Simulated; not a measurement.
# Sr2F2Zn2P2, a composed functional: a self-consistent calculation at fixed positions

Program: an electronic-structure code (development build), plane waves with its own PAW datasets. The cell is a known structure type with other elements put in, at an estimated volume, with no exact symmetry. It was generated, and needn't be a real material.

## Input

Lengths are in Å, energies in eV and positions fractional. Keys for the starting density, mixing and convergence are left out.

```yaml
crystal:
  lattice:
    - [4.09128252, 0.05756978, -0.03226602]
    - [0.05756978, 4.00425362, 0.02402167]
    - [-0.07212149, 0.05369381, 8.75422137]
  atoms:
    - { symbol: Sr, position: [0.242471, 0.242661, 0.351989] }
    - { symbol: Sr, position: [0.75128, 0.748559, 0.658711] }
    - { symbol: F, position: [0.250197, 0.758844, 0.500735] }
    - { symbol: F, position: [0.749198, 0.243075, 0.498031] }
    - { symbol: Zn, position: [0.250784, 0.754247, 0.997519] }
    - { symbol: Zn, position: [0.741517, 0.257818, 0.999252] }
    - { symbol: P, position: [0.748572, 0.744913, 0.162565] }
    - { symbol: P, position: [0.24222, 0.264618, 0.834355] }
kpoints:
  mp_grid: { grid: [5, 5, 2], shift: [0.5, 0.5, 0.0] }
magnetization:
  spin_polarized: false
scf:
  occupations: { method: fermi_dirac, width: 0.0153 }
  lower_state_search: "off"
hamiltonian:
  pseudopotentials: { kind: paw }
  xc: { exchange: { rpw86: 0.89, rpbe: 0.11 }, correlation: pbesol }
basis:
  ecutwfc: 420
```

## Result

- Free energy: -17056.1603 eV per cell, -2132.0200 eV per atom (its zero depends on the PAW datasets)
- Energy extrapolated to zero smearing: -17056.1603 eV per cell
- Valence electrons: 68
- k-points at the start of the run: 26
- Spin: not polarised

Electrons near each atom are the smooth valence density's integral over a sphere (radii in Å: Sr 1.40, F 0.96, Zn 1.40, P 1.39). The spheres may overlap, only waves up to 11 Å⁻¹ are summed, and the values aren't ionic charges.

| Atom | Electrons |
|---|---|
| Sr 1 | 8.12 |
| Sr 2 | 8.08 |
| F 3 | 6.75 |
| F 4 | 6.75 |
| Zn 5 | 11.38 |
| Zn 6 | 11.38 |
| P 7 | 4.62 |
| P 8 | 4.64 |

Long-wave Fourier components of the smooth valence density, as its integral over the cell times exp(-iG·r), in electrons:

| h k l | d, Å | Re | Im |
|---|---|---|---|
| 0 0 1 | 8.753 | 3.63 | 0.56 |
| 0 0 2 | 4.376 | 24.8 | 0.75 |
| 1 0 0 | 4.090 | -0.13 | -0.01 |
| 0 1 0 | 4.003 | 0.25 | 0.01 |
| 1 0 -1 | 3.729 | 3.93 | 0.40 |
| 1 0 1 | 3.682 | -5.18 | 0.31 |
| 0 1 1 | 3.658 | -6.07 | -0.02 |
| 0 1 -1 | 3.623 | 3.84 | 0.77 |
| 1 0 -2 | 3.013 | -12.7 | -0.80 |
| 0 1 2 | 2.972 | 12.2 | -0.36 |
| 1 0 2 | 2.964 | 11.1 | -0.26 |
| 0 1 -2 | 2.936 | -11.1 | -0.66 |
| 0 0 3 | 2.918 | 11.0 | -0.61 |
| 1 1 0 | 2.902 | 15.1 | -0.69 |

This state isn't known to be the ground state.
